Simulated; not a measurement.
# Sr2Ga4Ru3, a composed functional: a self-consistent calculation at fixed positions

Program: an electronic-structure code (development build), plane waves with its own PAW datasets. The cell is a crystal's, with a point defect. It was generated, and needn't be a real material.

## Input

Lengths are in Å, energies in eV and positions fractional. Keys for the starting density, mixing and convergence are left out.

```yaml
crystal:
  lattice:
    - [0.033587, 5.107606, 3.27805]
    - [-0.038204, -5.097091, 3.261643]
    - [5.851272, 0.035672, -3.273954]
  atoms:
    - { symbol: Sr, position: [0.993503, 0.993294, 0.998866] }
    - { symbol: Sr, position: [0.746902, 0.249095, 0.500643] }
    - { symbol: Ga, position: [0.321328, 0.673668, 0.996041] }
    - { symbol: Ga, position: [0.678196, 0.328088, 0.997261] }
    - { symbol: Ga, position: [0.430565, 0.567267, 0.496434] }
    - { symbol: Ga, position: [0.071611, 0.923937, 0.492408] }
    - { symbol: Ru, position: [0.366069, 0.367706, 0.739063] }
    - { symbol: Ru, position: [0.634319, 0.634611, 0.260217] }
    - { symbol: Ru, position: [0.127932, 0.623048, 0.234341] }
kpoints:
  mp_grid: { grid: [4, 4, 3], shift: [0.0, 0.5, 0.5] }
magnetization:
  spin_polarized: false
scf:
  occupations: { method: fermi_dirac }
  lower_state_search: "off"
hamiltonian:
  pseudopotentials: { kind: paw }
  xc:
    exchange: { pbe: { weight: 1.0, kappa: 0.726, mu: 0.227 } }
    correlation: pbe
basis:
  ecutwfc: 420
```

## Result

- Free energy: -39882.6658 eV per cell, -4431.4073 eV per atom (its zero depends on the PAW datasets)
- Energy extrapolated to zero smearing: -39882.5920 eV per cell
- Valence electrons: 120
- k-points at the start of the run: 24
- Spin: not polarised

Electrons near each atom are the smooth valence density's integral over a sphere (radii in Å: Sr 1.40, Ga 1.40, Ru 1.40). The spheres may overlap, only waves up to 11 Å⁻¹ are summed, and the values aren't ionic charges.

| Atom | Electrons |
|---|---|
| Sr 1 | 8.00 |
| Sr 2 | 8.02 |
| Ga 3 | 12.63 |
| Ga 4 | 12.52 |
| Ga 5 | 12.60 |
| Ga 6 | 12.68 |
| Ru 7 | 15.46 |
| Ru 8 | 15.50 |
| Ru 9 | 15.45 |

Long-wave Fourier components of the smooth valence density, as its integral over the cell times exp(-iG·r), in electrons:

| h k l | d, Å | Re | Im |
|---|---|---|---|
| 0 0 1 | 5.848 | -0.54 | -14.2 |
| 1 -1 0 | 5.102 | 14.2 | -0.12 |
| 1 0 0 | 5.000 | -11.3 | -11.7 |
| 0 1 -1 | 4.992 | -32.1 | -10.1 |
| 1 0 -1 | 4.975 | -10.3 | 11.4 |
| 0 1 0 | 4.959 | -30.8 | 12.3 |
| 1 -1 1 | 3.872 | -15.9 | 11.5 |
| 1 -1 -1 | 3.818 | -15.8 | -10.5 |
| 1 1 -1 | 3.270 | 10.4 | 0.89 |
| 0 1 -2 | 3.194 | 18.1 | -5.31 |
| 1 0 1 | 3.193 | 6.40 | -4.97 |
| 1 0 -2 | 3.174 | 6.03 | 5.56 |
| 0 1 1 | 3.167 | 19.0 | 4.54 |
| 2 -1 0 | 2.934 | 2.65 | -14.5 |

This state isn't known to be the ground state.
